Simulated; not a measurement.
# Sb3CuRe2, PBE: a self-consistent calculation at fixed positions

Program: an electronic-structure code (development build), plane waves with its own PAW datasets. The cell is a known structure type with other elements put in, at an estimated volume. It was generated, and needn't be a real material.

## Input

Lengths are in Å, energies in eV and positions fractional. Keys for the starting density, mixing and convergence are left out.

```yaml
crystal:
  lattice:
    - [3.770326, 0.0, 0.0]
    - [0.0, 3.770326, 0.0]
    - [0.0, 0.0, 8.263164]
  atoms:
    - { symbol: Sb, position: [0.5, 0.5, 0.0] }
    - { symbol: Cu, position: [0.0, 0.0, 0.0] }
    - { symbol: Re, position: [0.0, 0.5, 0.734] }
    - { symbol: Re, position: [0.5, 0.0, 0.266] }
    - { symbol: Sb, position: [0.0, 0.5, 0.382] }
    - { symbol: Sb, position: [0.5, 0.0, 0.618] }
kpoints:
  mp_grid: { grid: [5, 5, 2], shift: [0.5, 0.5, 0.0] }
magnetization:
  spin_polarized: false
scf:
  occupations: { method: gaussian, width: 0.06 }
  lower_state_search: "off"
hamiltonian:
  pseudopotentials: { kind: paw }
  xc: pbe
basis:
  ecutwfc: 420
```

## Result

- Free energy: -47812.2848 eV per cell, -7968.7141 eV per atom (its zero depends on the PAW datasets)
- Energy extrapolated to zero smearing: -47812.2746 eV per cell
- Valence electrons: 94
- k-points at the start of the run: 12
- Spin: not polarised

Electrons near each atom are the smooth valence density's integral over a sphere (radii in Å: Sb 1.40, Cu 1.40, Re 1.40). The spheres may overlap, only waves up to 11 Å⁻¹ are summed, and the values aren't ionic charges.

| Atom | Electrons |
|---|---|
| Sb 1 | 13.25 |
| Cu 2 | 18.68 |
| Re 3 | 13.48 |
| Re 4 | 13.48 |
| Sb 5 | 13.19 |
| Sb 6 | 13.19 |

Long-wave Fourier components of the smooth valence density, as its integral over the cell times exp(-iG·r), in electrons:

| h k l | d, Å | Re | Im |
|---|---|---|---|
| 0 0 1 | 8.263 | 8.94 | 0.00 |
| 0 0 2 | 4.132 | 8.19 | 0.00 |
| 0 1 0 | 3.770 | 5.49 | 0.00 |
| 1 0 0 | 3.770 | 5.49 | 0.00 |
| 0 1 1 | 3.430 | 5.61 | -5.42 |
| 0 1 -1 | 3.430 | 5.61 | 5.42 |
| 1 0 1 | 3.430 | 5.61 | 5.42 |
| 1 0 -1 | 3.430 | 5.61 | -5.42 |
| 0 1 2 | 2.785 | 5.77 | -13.5 |
| 0 1 -2 | 2.785 | 5.77 | 13.5 |
| 1 0 2 | 2.785 | 5.77 | 13.5 |
| 1 0 -2 | 2.785 | 5.77 | -13.5 |
| 0 0 3 | 2.754 | 36.6 | 0.00 |
| 1 1 0 | 2.666 | -8.47 | 0.00 |

This state isn't known to be the ground state.
